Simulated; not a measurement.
# O2Na5BSNAuCa3, r2SCAN: a self-consistent calculation at fixed positions

Program: an electronic-structure code (development build), plane waves with its own PAW datasets. The cell is a stack of two films. It was generated, and needn't be a real material.

## Input

Lengths are in Å, energies in eV and positions fractional. Keys for the starting density, mixing and convergence are left out.

```yaml
crystal:
  lattice:
    - [4.610723, -0.011754, -0.01656]
    - [0.011754, -4.576682, 0.044701]
    - [-0.048148, -0.129963, 13.373749]
  atoms:
    - { symbol: O, position: [0.829146, 0.401158, 0.063133] }
    - { symbol: O, position: [0.832701, 0.401269, 0.37136] }
    - { symbol: Na, position: [0.836232, 0.904565, 0.087157] }
    - { symbol: Na, position: [0.328794, 0.411468, 0.085926] }
    - { symbol: Na, position: [0.826698, 0.908272, 0.34897] }
    - { symbol: Na, position: [0.329414, 0.409577, 0.348834] }
    - { symbol: B, position: [0.827145, 0.404791, 0.493109] }
    - { symbol: Na, position: [0.836595, 0.405243, 0.215682] }
    - { symbol: S, position: [0.327533, 0.899949, 0.216955] }
    - { symbol: "N", position: [0.190696, 0.289786, 0.688199] }
    - { symbol: Au, position: [0.700057, 0.78419, 0.879166] }
    - { symbol: Ca, position: [0.189658, 0.281503, 0.88137] }
    - { symbol: Ca, position: [0.200217, 0.785682, 0.691725] }
    - { symbol: Ca, position: [0.683687, 0.277751, 0.690928] }
kpoints:
  mp_grid: { grid: [4, 4, 2], shift: [0.5, 0.0, 0.5] }
magnetization:
  spin_polarized: false
scf:
  occupations: { method: fermi_dirac }
  lower_state_search: "off"
hamiltonian:
  pseudopotentials: { kind: paw }
  xc: r2scan
basis:
  ecutwfc: 500
```

## Result

- Free energy: -28661.6828 eV per cell, -2047.2631 eV per atom (its zero depends on the PAW datasets)
- Energy extrapolated to zero smearing: -28661.6258 eV per cell
- Valence electrons: 120
- k-points at the start of the run: 16
- Spin: not polarised

Electrons near each atom are the smooth valence density's integral over a sphere (radii in Å: O 0.95, Na 1.40, B 1.15, S 1.32, N 1.02, Au 1.40, Ca 1.40). The spheres may overlap, only waves up to 11 Å⁻¹ are summed, and the values aren't ionic charges.

| Atom | Electrons |
|---|---|
| O 1 | 5.59 |
| O 2 | 5.70 |
| Na 3 | 8.44 |
| Na 4 | 8.42 |
| Na 5 | 8.38 |
| Na 6 | 8.37 |
| B 7 | 2.41 |
| Na 8 | 8.68 |
| S 9 | 5.32 |
| N 10 | 4.79 |
| Au 11 | 17.79 |
| Ca 12 | 8.39 |
| Ca 13 | 8.62 |
| Ca 14 | 8.63 |

Long-wave Fourier components of the smooth valence density, as its integral over the cell times exp(-iG·r), in electrons:

| h k l | d, Å | Re | Im |
|---|---|---|---|
| 0 0 1 | 13.372 | 18.1 | -2.59 |
| 0 0 2 | 6.686 | -18.2 | 7.79 |
| 1 0 0 | 4.611 | 7.39 | 17.3 |
| 0 1 0 | 4.576 | -12.5 | -5.61 |
| 0 0 3 | 4.457 | 13.3 | -9.87 |
| 1 0 -1 | 4.369 | -8.09 | 12.4 |
| 0 1 1 | 4.356 | -4.89 | 15.7 |
| 1 0 1 | 4.349 | 5.43 | 1.60 |
| 0 1 -1 | 4.304 | 7.47 | -0.90 |
| 0 1 2 | 3.811 | -11.3 | 4.37 |
| 1 0 -2 | 3.808 | 10.3 | 8.29 |
| 1 0 2 | 3.783 | -10.0 | 2.28 |
| 0 1 -2 | 3.742 | 8.92 | -0.60 |
| 0 0 4 | 3.343 | -33.2 | 0.42 |

This state isn't known to be the ground state.
